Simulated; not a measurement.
# Os8Ho4, PBE: a self-consistent calculation at fixed positions

Program: an electronic-structure code (development build), plane waves with its own PAW datasets. The cell is disordered. It was generated, and needn't be a real material.

## Input

Lengths are in Å, energies in eV and positions fractional. Keys for the starting density, mixing and convergence are left out.

```yaml
crystal:
  lattice:
    - [5.798132, 0.655206, 1.263279]
    - [0.322046, 4.910143, -0.517363]
    - [0.2587, -0.6419, 7.746971]
  atoms:
    - { symbol: Os, position: [0.652662, 0.199809, 0.384722] }
    - { symbol: Os, position: [0.936816, 0.170682, 0.10184] }
    - { symbol: Os, position: [0.296023, 0.40372, 0.622939] }
    - { symbol: Os, position: [0.2852, 0.26481, 0.908454] }
    - { symbol: Os, position: [0.922609, 0.716742, 0.756055] }
    - { symbol: Os, position: [0.66606, 0.599147, 0.111849] }
    - { symbol: Os, position: [0.232289, 0.765743, 0.911365] }
    - { symbol: Os, position: [0.612273, 0.023123, 0.99574] }
    - { symbol: Ho, position: [0.77193, 0.229024, 0.701096] }
    - { symbol: Ho, position: [0.80039, 0.691721, 0.44082] }
    - { symbol: Ho, position: [0.289665, 0.865176, 0.480888] }
    - { symbol: Ho, position: [0.258995, 0.312509, 0.275179] }
kpoints:
  mp_grid: { grid: [3, 4, 3], shift: [0.0, 0.5, 0.5] }
magnetization:
  spin_polarized: false
scf:
  occupations: { method: fermi_dirac }
  lower_state_search: "off"
hamiltonian:
  pseudopotentials: { kind: paw }
  xc: pbe
basis:
  ecutwfc: 420
```

## Result

- Free energy: -136334.4855 eV per cell, -11361.2071 eV per atom (its zero depends on the PAW datasets)
- Energy extrapolated to zero smearing: -136333.3443 eV per cell
- Valence electrons: 212
- k-points at the start of the run: 18
- Spin: not polarised

Electrons near each atom are the smooth valence density's integral over a sphere (radii in Å: Os 1.40, Ho 1.40). The spheres may overlap, only waves up to 11 Å⁻¹ are summed, and the values aren't ionic charges.

| Atom | Electrons |
|---|---|
| Os 1 | 15.31 |
| Os 2 | 15.50 |
| Os 3 | 15.53 |
| Os 4 | 15.41 |
| Os 5 | 15.40 |
| Os 6 | 14.89 |
| Os 7 | 15.21 |
| Os 8 | 15.47 |
| Ho 9 | 19.40 |
| Ho 10 | 19.43 |
| Ho 11 | 19.35 |
| Ho 12 | 19.51 |

Long-wave Fourier components of the smooth valence density, as the integral over the cell of the density times exp(-iG·r), in electrons:

| h k l | d, Å | Re | Im |
|---|---|---|---|
| 0 0 1 | 7.363 | -5.08 | 2.93 |
| 1 0 0 | 5.685 | -3.15 | 3.07 |
| 1 0 1 | 5.232 | 4.45 | 11.2 |
| 0 1 0 | 4.763 | 0.09 | -16.4 |
| 0 1 -1 | 4.493 | 17.1 | -10.9 |
| 1 1 0 | 4.079 | -8.70 | 15.8 |
| 1 0 -1 | 4.008 | -1.49 | -11.1 |
| 0 0 2 | 3.682 | 14.8 | 9.73 |
| 0 1 1 | 3.639 | -0.16 | -8.74 |
| 1 1 -1 | 3.571 | 17.6 | -18.5 |
| 1 1 1 | 3.565 | -17.7 | 11.0 |
| 1 0 2 | 3.558 | 1.50 | -12.3 |
| 1 -1 1 | 3.481 | 11.1 | -3.61 |
| 1 -1 0 | 3.334 | 0.86 | -5.69 |

This state isn't known to be the ground state. Spin polarisation was switched off, and a magnetic state may lie much lower.
